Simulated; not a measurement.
# Ge2O8Cd2Li4, a composed functional: a self-consistent calculation at fixed positions

Program: an electronic-structure code (development build), plane waves with its own PAW datasets. The cell is a slab in vacuum. It was generated, and needn't be a real material.

## Input

Lengths are in Å, energies in eV and positions fractional. Keys for the starting density, mixing and convergence are left out.

```yaml
crystal:
  lattice:
    - [5.038392, 0.0, 0.0]
    - [0.225067, 5.621272, 0.0]
    - [0.0, 0.0, 22.39656781]
  atoms:
    - { symbol: Ge, position: [0.975218, 0.817043, 0.3845412] }
    - { symbol: Ge, position: [0.510741, 0.190936, 0.53401336] }
    - { symbol: O, position: [0.372015, 0.790983, 0.38581419] }
    - { symbol: O, position: [0.886457, 0.202241, 0.53676703] }
    - { symbol: O, position: [0.87973, 0.65323, 0.62047756] }
    - { symbol: O, position: [0.403247, 0.338664, 0.59660744] }
    - { symbol: O, position: [0.894093, 0.662617, 0.4487579] }
    - { symbol: O, position: [0.42484, 0.334035, 0.46515143] }
    - { symbol: Cd, position: [0.000323, 0.818823, 0.53209939] }
    - { symbol: Cd, position: [0.513201, 0.188391, 0.38385839] }
    - { symbol: Li, position: [0.512496, 0.634441, 0.61185647] }
    - { symbol: Li, position: [0.001136, 0.339461, 0.60384722] }
    - { symbol: Li, position: [0.512513, 0.658477, 0.45812606] }
    - { symbol: Li, position: [0.027494, 0.32478, 0.45697259] }
    - { symbol: O, position: [0.442782, 0.838945, 0.53140611] }
    - { symbol: O, position: [0.938421, 0.147226, 0.37952244] }
kpoints:
  mp_grid: { grid: [4, 3, 1], shift: [0.0, 0.5, 0.0] }
magnetization:
  spin_polarized: false
scf:
  occupations: { method: fermi_dirac }
  lower_state_search: "off"
hamiltonian:
  pseudopotentials: { kind: paw }
  xc: { exchange: pbe, correlation: none }
efield:
  axis: 3
  dipole_correction: true
basis:
  ecutwfc: 420
```

## Result

- Free energy: -30166.2808 eV per cell, -1885.3925 eV per atom (its zero depends on the PAW datasets)
- Energy extrapolated to zero smearing: -30166.1476 eV per cell
- Valence electrons: 128
- k-points at the start of the run: 7
- Spin: not polarised

Electrons near each atom are the smooth valence density's integral over a sphere (radii in Å: Ge 1.40, O 0.95, Cd 1.40, Li 1.40). The spheres may overlap, only waves up to 11 Å⁻¹ are summed, and the values aren't ionic charges.

| Atom | Electrons |
|---|---|
| Ge 1 | 13.64 |
| Ge 2 | 14.24 |
| O 3 | 5.53 |
| O 4 | 5.68 |
| O 5 | 5.44 |
| O 6 | 5.73 |
| O 7 | 5.75 |
| O 8 | 5.77 |
| Cd 9 | 18.77 |
| Cd 10 | 18.74 |
| Li 11 | 3.55 |
| Li 12 | 3.69 |
| Li 13 | 3.93 |
| Li 14 | 3.33 |
| O 15 | 5.59 |
| O 16 | 5.60 |

Long-wave Fourier components of the smooth valence density, as its integral over the cell times exp(-iG·r), in electrons:

| h k l | d, Å | Re | Im |
|---|---|---|---|
| 0 0 1 | 22.397 | -110 | -14.5 |
| 0 0 2 | 11.198 | 64.1 | 18.1 |
| 0 0 3 | 7.465 | -13.8 | -7.00 |
| 0 1 0 | 5.621 | 15.3 | -0.65 |
| 0 0 4 | 5.599 | -19.1 | -13.8 |
| 0 1 1 | 5.452 | -16.3 | -11.0 |
| 0 1 -1 | 5.452 | -9.70 | 11.1 |
| 1 0 0 | 5.034 | -0.83 | 5.25 |
| 0 1 2 | 5.024 | 11.7 | 15.5 |
| 0 1 -2 | 5.024 | 3.38 | -12.5 |
| 1 0 1 | 4.912 | 0.20 | -0.94 |
| 1 0 -1 | 4.912 | 0.53 | -7.27 |
| 1 0 2 | 4.592 | 0.96 | -3.25 |
| 1 0 -2 | 4.592 | 0.85 | 6.09 |

This state isn't known to be the ground state.
